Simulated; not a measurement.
# InLaAg2, r2SCAN: a self-consistent calculation at fixed positions

Program: an electronic-structure code (development build), plane waves with its own PAW datasets. The cell is a known structure type with other elements put in, then strained and with its atoms displaced. It was generated, and needn't be a real material.

## Input

Lengths are in Å, energies in eV and positions fractional. Keys for the starting density, mixing and convergence are left out.

```yaml
crystal:
  lattice:
    - [0.10629, 3.581675, 3.685877]
    - [3.624165, 0.003728, 3.788439]
    - [3.554114, 3.614187, 0.073779]
  atoms:
    - { symbol: In, position: [0.985766, 0.006722, 0.052374] }
    - { symbol: La, position: [0.483878, 0.498363, 0.501032] }
    - { symbol: Ag, position: [0.20984, 0.221961, 0.284793] }
    - { symbol: Ag, position: [0.707775, 0.7361, 0.750501] }
kpoints:
  mp_grid: { grid: [5, 4, 5], shift: [0.5, 0.0, 0.5] }
magnetization:
  spin_polarized: false
scf:
  occupations: { method: fermi_dirac }
  lower_state_search: "off"
hamiltonian:
  pseudopotentials: { kind: paw }
  xc: r2scan
basis:
  ecutwfc: 500
```

## Result

- Free energy: -27085.7906 eV per cell, -6771.4476 eV per atom (its zero depends on the PAW datasets)
- Energy extrapolated to zero smearing: -27085.7649 eV per cell
- Valence electrons: 62
- k-points at the start of the run: 51
- Spin: not polarised

Electrons near each atom are the smooth valence density's integral over a sphere (radii in Å: In 1.40, La 1.40, Ag 1.40). The spheres may overlap, only waves up to 11 Å⁻¹ are summed, and the values aren't ionic charges.

| Atom | Electrons |
|---|---|
| In 1 | 11.47 |
| La 2 | 8.22 |
| Ag 3 | 18.12 |
| Ag 4 | 18.13 |

Long-wave Fourier components of the smooth valence density, as the integral over the cell of the density times exp(-iG·r), in electrons:

| h k l | d, Å | Re | Im |
|---|---|---|---|
| 1 1 1 | 4.237 | 5.10 | -2.76 |
| 0 1 0 | 4.230 | 4.73 | -0.29 |
| 0 0 1 | 4.124 | -0.31 | -2.69 |
| 1 0 0 | 4.074 | 3.26 | 0.20 |
| 1 1 0 | 3.697 | -12.4 | -9.96 |
| 1 0 1 | 3.596 | -14.3 | -5.75 |
| 0 1 1 | 3.533 | -15.0 | -3.70 |
| 1 2 1 | 2.619 | 29.9 | 7.31 |
| 0 1 -1 | 2.588 | 30.7 | 7.22 |
| 2 1 1 | 2.567 | 28.2 | 10.7 |
| 1 1 2 | 2.533 | 29.3 | 0.27 |
| 1 -1 0 | 2.507 | 30.4 | 3.83 |
| 1 0 -1 | 2.494 | 28.4 | 10.6 |
| 1 2 0 | 2.248 | 2.04 | -1.02 |

This state isn't known to be the ground state.
